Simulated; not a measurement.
# Y2Cl2Mo2O8, PBEsol: a self-consistent calculation at fixed positions

Program: an electronic-structure code (development build), plane waves with its own PAW datasets. The cell is a slab in vacuum. It was generated, and needn't be a real material.

## Input

Lengths are in Å, energies in eV and positions fractional. Keys for the starting density, mixing and convergence are left out.

```yaml
crystal:
  lattice:
    - [6.278864, 0.0, 0.0]
    - [-1.830091, 6.626249, 0.0]
    - [0.0, 0.0, 21.96932353]
  atoms:
    - { symbol: "Y", position: [0.691535, 0.921487, 0.44014293] }
    - { symbol: "Y", position: [0.954804, 0.204046, 0.59168129] }
    - { symbol: Cl, position: [0.962855, 0.243873, 0.3835017] }
    - { symbol: Cl, position: [0.997774, 0.769445, 0.37915525] }
    - { symbol: Mo, position: [0.497106, 0.310418, 0.47845674] }
    - { symbol: Mo, position: [0.137341, 0.810465, 0.55291968] }
    - { symbol: O, position: [0.588326, 0.577324, 0.46027933] }
    - { symbol: O, position: [0.046619, 0.547449, 0.57145429] }
    - { symbol: O, position: [0.376678, 0.850651, 0.50659691] }
    - { symbol: O, position: [0.262279, 0.274479, 0.52672662] }
    - { symbol: O, position: [0.183799, 0.958625, 0.62084476] }
    - { symbol: O, position: [0.714064, 0.215501, 0.51230974] }
    - { symbol: O, position: [0.453891, 0.173624, 0.41087921] }
    - { symbol: O, position: [0.933546, 0.908088, 0.51956422] }
kpoints:
  mp_grid: { grid: [3, 3, 1], shift: [0.0, 0.0, 0.0] }
magnetization:
  spin_polarized: false
scf:
  occupations: { method: fermi_dirac }
hamiltonian:
  pseudopotentials: { kind: paw }
  xc: pbesol
basis:
  ecutwfc: 420
```

## Result

- Free energy: -24002.3489 eV per cell, -1714.4535 eV per atom (its zero depends on the PAW datasets)
- Energy extrapolated to zero smearing: -24002.2825 eV per cell
- Valence electrons: 112
- k-points at the start of the run: 5
- Spin: not polarised

Electrons near each atom are the smooth valence density's integral over a sphere (radii in Å: Y 1.40, Cl 1.28, Mo 1.40, O 0.95). The spheres may overlap, only waves up to 11 Å⁻¹ are summed, and the values aren't ionic charges.

| Atom | Electrons |
|---|---|
| Y 1 | 8.72 |
| Y 2 | 8.69 |
| Cl 3 | 6.12 |
| Cl 4 | 6.11 |
| Mo 5 | 14.21 |
| Mo 6 | 14.33 |
| O 7 | 5.66 |
| O 8 | 5.70 |
| O 9 | 5.69 |
| O 10 | 5.71 |
| O 11 | 5.67 |
| O 12 | 5.72 |
| O 13 | 5.65 |
| O 14 | 5.76 |

Long-wave Fourier components of the smooth valence density, as its integral over the cell times exp(-iG·r), in electrons:

| h k l | d, Å | Re | Im |
|---|---|---|---|
| 0 0 1 | 21.969 | -100 | -0.71 |
| 0 0 2 | 10.985 | 70.3 | -0.42 |
| 0 0 3 | 7.323 | -35.6 | 3.56 |
| 0 1 0 | 6.626 | 17.4 | -7.02 |
| 0 1 1 | 6.344 | -16.6 | 8.21 |
| 0 1 -1 | 6.344 | -12.5 | 4.49 |
| 1 0 0 | 6.052 | 10.1 | -4.59 |
| 1 0 1 | 5.835 | 4.93 | 13.1 |
| 1 0 -1 | 5.835 | -15.3 | -5.97 |
| 0 1 2 | 5.674 | 11.5 | -7.12 |
| 0 1 -2 | 5.674 | 3.60 | -2.06 |
| 0 0 4 | 5.492 | 8.92 | -7.04 |
| 1 0 2 | 5.301 | -23.5 | -19.9 |
| 1 0 -2 | 5.301 | 10.2 | 17.8 |

This state isn't known to be the ground state.
